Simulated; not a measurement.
# F6FeNb, PBE +U: a self-consistent calculation at fixed positions

Program: an electronic-structure code (development build), plane waves with its own PAW datasets. The cell matches entry 1000244 of the Crystallography Open Database, at 1.030 times its volume per atom.

## Input

Lengths are in Å, energies in eV and positions fractional. Keys for the starting density, mixing and convergence are left out.

```yaml
crystal:
  lattice:
    - [2.72344483, 1.57238018, 4.7612876]
    - [-2.72344483, 1.57238018, 4.7612876]
    - [0.0, -3.14476036, 4.7612876]
  atoms:
    - { symbol: F, position: [0.3557, 0.1713, 0.7379] }
    - { symbol: F, position: [0.7379, 0.3557, 0.1713] }
    - { symbol: F, position: [0.1713, 0.7379, 0.3557] }
    - { symbol: F, position: [0.6443, 0.8287, 0.2621] }
    - { symbol: F, position: [0.2621, 0.6443, 0.8287] }
    - { symbol: F, position: [0.8287, 0.2621, 0.6443] }
    - { symbol: Fe, position: [0.0, 0.0, 0.0] }
    - { symbol: Nb, position: [0.5, 0.5, 0.5] }
kpoints:
  mp_grid: { grid: [4, 4, 4], shift: [0.5, 0.5, 0.5] }
magnetization:
  spin_polarized: true
scf:
  occupations: { method: cold, width: 0.0907 }
hamiltonian:
  pseudopotentials: { kind: paw }
  xc: pbe
  hubbard:
    projectors: all-electron-ortho-atomic
    sites: [{ species: Fe, l: d, u_eff: 3.49 }]
basis:
  ecutwfc: 420
```

## Result

- Free energy: -13886.1727 eV per cell, -1735.7716 eV per atom (its zero depends on the PAW datasets)
- Energy extrapolated to zero smearing: -13886.1726 eV per cell
- Valence electrons: 71
- k-points at the start of the run: 32 (the crystal's symmetry wasn't imposed)
- Spin: collinear
- Total spin moment of the cell: about 3.0 μB

Electrons near each atom are the smooth valence density's integral over a sphere (radii in Å: F 0.96, Fe 1.40, Nb 1.40). The spheres may overlap, only waves up to 11 Å⁻¹ are summed, and the values aren't ionic charges. The spin moments are the program's own, from other spheres that don't overlap.

| Atom | Electrons | Spin moment, μB |
|---|---|---|
| F 1 | 6.76 | 0.00 |
| F 2 | 6.76 | 0.01 |
| F 3 | 6.76 | 0.01 |
| F 4 | 6.76 | 0.00 |
| F 5 | 6.76 | 0.01 |
| F 6 | 6.76 | 0.01 |
| Fe 7 | 15.04 | 3.39 |
| Nb 8 | 12.22 | -0.39 |

Eigenvalues of the Hubbard occupation matrices (spin up; spin down):

- Fe 7 3d: 0.99 0.99 1.00 1.00 1.00; 0.04 0.04 0.06 0.19 0.99

Long-wave Fourier components of the smooth valence density, as its integral over the cell times exp(-iG·r), in electrons:

| h k l | d, Å | Re | Im |
|---|---|---|---|
| 1 1 1 | 4.761 | 0.48 | 0.00 |
| 0 1 0 | 4.479 | 1.43 | 0.00 |
| 1 0 0 | 4.479 | 1.40 | 0.00 |
| 0 0 1 | 4.479 | 1.38 | 0.00 |
| 0 1 1 | 3.936 | 29.4 | 0.00 |
| 1 0 1 | 3.936 | 29.4 | 0.00 |
| 1 1 0 | 3.936 | 29.4 | 0.00 |
| 1 2 1 | 2.847 | 10.4 | 0.00 |
| 2 1 1 | 2.847 | 10.4 | 0.00 |
| 1 1 2 | 2.847 | 10.5 | 0.00 |
| 1 -1 0 | 2.723 | 3.65 | 0.00 |
| 0 1 -1 | 2.723 | 3.74 | 0.00 |
| 1 0 -1 | 2.723 | 3.70 | 0.00 |
| 1 2 2 | 2.444 | 5.61 | 0.00 |

This state isn't known to be the ground state.
